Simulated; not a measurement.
# Dy4As4Te4, PBE: a self-consistent calculation at fixed positions

Program: an electronic-structure code (development build), plane waves with its own PAW datasets. The cell is disordered. It was generated, and needn't be a real material.

## Input

Lengths are in Å, energies in eV and positions fractional. Keys for the starting density, mixing and convergence are left out.

```yaml
crystal:
  lattice:
    - [7.421712, -1.110934, 0.012828]
    - [-1.503898, 6.821901, -0.598861]
    - [0.416239, -0.168536, 6.665218]
  atoms:
    - { symbol: Dy, position: [0.056, 0.286977, 0.279267] }
    - { symbol: Dy, position: [0.424288, 0.701279, 0.498659] }
    - { symbol: Dy, position: [0.840839, 0.760257, 0.191361] }
    - { symbol: Dy, position: [0.70434, 0.415295, 0.566406] }
    - { symbol: As, position: [0.314022, 0.35002, 0.777834] }
    - { symbol: As, position: [0.637649, 0.08003, 0.184782] }
    - { symbol: As, position: [0.317824, 0.053589, 0.380124] }
    - { symbol: As, position: [0.838029, 0.057232, 0.739181] }
    - { symbol: Te, position: [0.034643, 0.511307, 0.876133] }
    - { symbol: Te, position: [0.406727, 0.706242, 0.026845] }
    - { symbol: Te, position: [0.466395, 0.06222, 0.833096] }
    - { symbol: Te, position: [0.479478, 0.366274, 0.147033] }
kpoints:
  mp_grid: { grid: [3, 3, 3], shift: [0.5, 0.0, 0.5] }
magnetization:
  spin_polarized: false
scf:
  occupations: { method: fermi_dirac }
  lower_state_search: "off"
hamiltonian:
  pseudopotentials: { kind: paw }
  xc: pbe
basis:
  ecutwfc: 420
```

## Result

- Free energy: -89752.1245 eV per cell, -7479.3437 eV per atom (its zero depends on the PAW datasets)
- Energy extrapolated to zero smearing: -89750.5657 eV per cell
- Valence electrons: 204
- k-points at the start of the run: 14
- Spin: not polarised

Electrons near each atom are the smooth valence density's integral over a sphere (radii in Å: Dy 1.40, As 1.40, Te 1.40). The spheres may overlap, only waves up to 11 Å⁻¹ are summed, and the values aren't ionic charges.

| Atom | Electrons |
|---|---|
| Dy 1 | 17.89 |
| Dy 2 | 17.92 |
| Dy 3 | 17.87 |
| Dy 4 | 17.91 |
| As 5 | 14.11 |
| As 6 | 14.18 |
| As 7 | 14.00 |
| As 8 | 13.73 |
| Te 9 | 14.20 |
| Te 10 | 14.29 |
| Te 11 | 14.27 |
| Te 12 | 14.35 |

Long-wave Fourier components of the smooth valence density, as its integral over the cell times exp(-iG·r), in electrons:

| h k l | d, Å | Re | Im |
|---|---|---|---|
| 1 0 0 | 7.010 | -33.3 | -0.83 |
| 0 0 1 | 6.627 | 5.34 | -13.2 |
| 0 1 0 | 6.514 | -8.20 | -19.8 |
| 1 -1 0 | 5.921 | -6.59 | 14.9 |
| 0 1 -1 | 4.915 | -6.61 | 12.6 |
| 1 0 1 | 4.877 | 7.32 | -4.77 |
| 1 0 -1 | 4.757 | -1.25 | -0.31 |
| 1 -1 1 | 4.699 | -7.20 | -7.41 |
| 0 1 1 | 4.417 | 7.59 | -3.58 |
| 1 -1 -1 | 4.178 | 1.33 | 21.6 |
| 1 1 0 | 4.106 | -13.2 | 3.08 |
| 2 -1 0 | 3.672 | 22.2 | 11.2 |
| 1 1 -1 | 3.575 | -10.3 | 26.8 |
| 2 0 0 | 3.505 | 13.1 | 35.0 |

This state isn't known to be the ground state.
